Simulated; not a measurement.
# P2O6Ba5B2, PBE: a self-consistent calculation at fixed positions

Program: an electronic-structure code (development build), plane waves with its own PAW datasets. The cell is a crystal's, with a point defect. It was generated, and needn't be a real material.

## Input

Lengths are in Å, energies in eV and positions fractional. Keys for the starting density, mixing and convergence are left out.

```yaml
crystal:
  lattice:
    - [5.356693, 0.030563, 0.031743]
    - [-2.651878, 4.927087, -0.02182]
    - [0.078129, -0.016905, 13.74245]
  atoms:
    - { symbol: P, position: [0.991732, 0.024879, 0.008114] }
    - { symbol: P, position: [0.97544, 0.989238, 0.505977] }
    - { symbol: O, position: [0.517919, 0.050532, 0.246048] }
    - { symbol: O, position: [0.47266, 0.523628, 0.755516] }
    - { symbol: O, position: [0.968112, 0.487806, 0.252739] }
    - { symbol: O, position: [0.451344, 0.946964, 0.756165] }
    - { symbol: O, position: [0.510335, 0.47564, 0.241961] }
    - { symbol: O, position: [0.078178, 0.5228, 0.750686] }
    - { symbol: Ba, position: [0.356332, 0.683211, 0.097597] }
    - { symbol: Ba, position: [0.653419, 0.343935, 0.598876] }
    - { symbol: Ba, position: [0.309825, 0.649578, 0.407052] }
    - { symbol: Ba, position: [0.685777, 0.349391, 0.906793] }
    - { symbol: B, position: [0.354055, 0.657043, 0.743749] }
    - { symbol: B, position: [0.675635, 0.342801, 0.248849] }
    - { symbol: Ba, position: [0.00435, 0.985861, 0.255952] }
kpoints:
  mp_grid: { grid: [4, 4, 2], shift: [0.5, 0.5, 0.5] }
magnetization:
  spin_polarized: false
scf:
  occupations: { method: fermi_dirac }
  lower_state_search: "off"
hamiltonian:
  pseudopotentials: { kind: paw }
  xc: pbe
basis:
  ecutwfc: 420
```

## Result

- Free energy: -34988.9875 eV per cell, -2332.5992 eV per atom (its zero depends on the PAW datasets)
- Energy extrapolated to zero smearing: -34988.8411 eV per cell
- Valence electrons: 102
- k-points at the start of the run: 16
- Spin: not polarised

Electrons near each atom are the smooth valence density's integral over a sphere (radii in Å: P 1.39, O 0.95, Ba 1.40, B 1.15). The spheres may overlap, only waves up to 11 Å⁻¹ are summed, and the values aren't ionic charges.

| Atom | Electrons |
|---|---|
| P 1 | 4.24 |
| P 2 | 4.23 |
| O 3 | 5.79 |
| O 4 | 5.96 |
| O 5 | 5.84 |
| O 6 | 5.63 |
| O 7 | 5.82 |
| O 8 | 5.79 |
| Ba 9 | 7.37 |
| Ba 10 | 7.31 |
| Ba 11 | 7.35 |
| Ba 12 | 7.31 |
| B 13 | 6.26 |
| B 14 | 4.95 |
| Ba 15 | 7.42 |

Long-wave Fourier components of the smooth valence density, as its integral over the cell times exp(-iG·r), in electrons:

| h k l | d, Å | Re | Im |
|---|---|---|---|
| 0 0 1 | 13.742 | 0.41 | -9.27 |
| 0 0 2 | 6.871 | -27.8 | -0.57 |
| 0 1 0 | 4.942 | -13.3 | 1.17 |
| 1 0 0 | 4.731 | -12.0 | -2.17 |
| 1 -1 0 | 4.688 | -10.7 | 0.90 |
| 0 1 -1 | 4.654 | -2.03 | 6.17 |
| 0 1 1 | 4.647 | 2.90 | -6.97 |
| 0 0 3 | 4.581 | -1.32 | 5.51 |
| 1 0 1 | 4.486 | -2.73 | -5.41 |
| 1 0 -1 | 4.461 | -0.13 | 7.31 |
| 1 -1 1 | 4.452 | 0.50 | -4.33 |
| 1 -1 -1 | 4.421 | -1.43 | 5.79 |
| 0 1 -2 | 4.017 | 9.36 | -0.09 |
| 0 1 2 | 4.007 | 9.48 | -1.79 |

This state isn't known to be the ground state.
